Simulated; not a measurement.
# Ti3SmB, PBE +U: a self-consistent calculation at fixed positions

Program: an electronic-structure code (development build), plane waves with its own PAW datasets. The cell is a known structure type with other elements put in, at an estimated volume. It was generated, and needn't be a real material.

## Input

Lengths are in Å, energies in eV and positions fractional. Keys for the starting density, mixing and convergence are left out.

```yaml
crystal:
  lattice:
    - [4.2147496, 0.0, 0.0]
    - [0.0, 4.2147496, 0.0]
    - [0.0, 0.0, 4.2147496]
  atoms:
    - { symbol: Ti, position: [0.0, 0.5, 0.5], spin: 1.0 }
    - { symbol: Ti, position: [0.5, 0.0, 0.5], spin: -1.0 }
    - { symbol: Ti, position: [0.5, 0.5, 0.0], spin: 1.0 }
    - { symbol: Sm, position: [0.0, 0.0, 0.0], spin: -5.0 }
    - { symbol: B, position: [0.5, 0.5, 0.5], spin: 0.0 }
kpoints:
  mp_grid: { grid: [4, 4, 4], shift: [0.5, 0.5, 0.5] }
magnetization:
  spin_polarized: true
scf:
  occupations: { method: gaussian, width: 0.058 }
hamiltonian:
  pseudopotentials: { kind: paw }
  xc: pbe
  hubbard:
    projectors: all-electron-ortho-atomic
    sites:
      - { species: Sm, l: f, u_eff: 6.36 }
      - { species: Ti, l: d, u_eff: 3.88 }
basis:
  ecutwfc: 420
```

## Result

- Free energy: -15885.5133 eV per cell, -3177.1027 eV per atom (its zero depends on the PAW datasets)
- Energy extrapolated to zero smearing: -15885.5119 eV per cell
- Valence electrons: 55
- k-points at the start of the run: 32 (the crystal's symmetry wasn't imposed)
- Spin: collinear
- Total spin moment of the cell: about -6.1 μB

Electrons near each atom are the smooth valence density's integral over a sphere (radii in Å: Ti 1.40, Sm 1.40, B 1.15). The spheres may overlap, only waves up to 11 Å⁻¹ are summed, and the values aren't ionic charges. The spin moments are the program's own, from other spheres that don't overlap.

| Atom | Electrons | Spin moment, μB |
|---|---|---|
| Ti 1 | 11.27 | 0.22 |
| Ti 2 | 11.31 | -1.05 |
| Ti 3 | 11.29 | 0.97 |
| Sm 4 | 14.27 | -5.88 |
| B 5 | 3.44 | -0.03 |

Long-wave Fourier components of the smooth valence density, as its integral over the cell times exp(-iG·r), in electrons:

| h k l | d, Å | Re | Im |
|---|---|---|---|
| 0 0 1 | 4.215 | 0.18 | 0.00 |
| 0 1 0 | 4.215 | 0.22 | 0.00 |
| 1 0 0 | 4.215 | 0.16 | 0.00 |
| 0 1 1 | 2.980 | 3.03 | 0.00 |
| 0 1 -1 | 2.980 | 3.01 | 0.00 |
| 1 0 1 | 2.980 | 3.09 | 0.00 |
| 1 0 -1 | 2.980 | 3.09 | 0.00 |
| 1 1 0 | 2.980 | 3.08 | 0.00 |
| 1 -1 0 | 2.980 | 3.08 | 0.00 |
| 1 1 1 | 2.433 | 24.0 | 0.00 |
| 1 1 -1 | 2.433 | 24.0 | 0.00 |
| 1 -1 1 | 2.433 | 24.0 | 0.00 |
| 1 -1 -1 | 2.433 | 24.0 | 0.00 |
| 0 0 2 | 2.107 | 21.9 | 0.00 |

A later search on this cell and these settings reached a lower state, so the state above isn't the ground state. An open f shell has many self-consistent states, and a run often ends in a higher one.
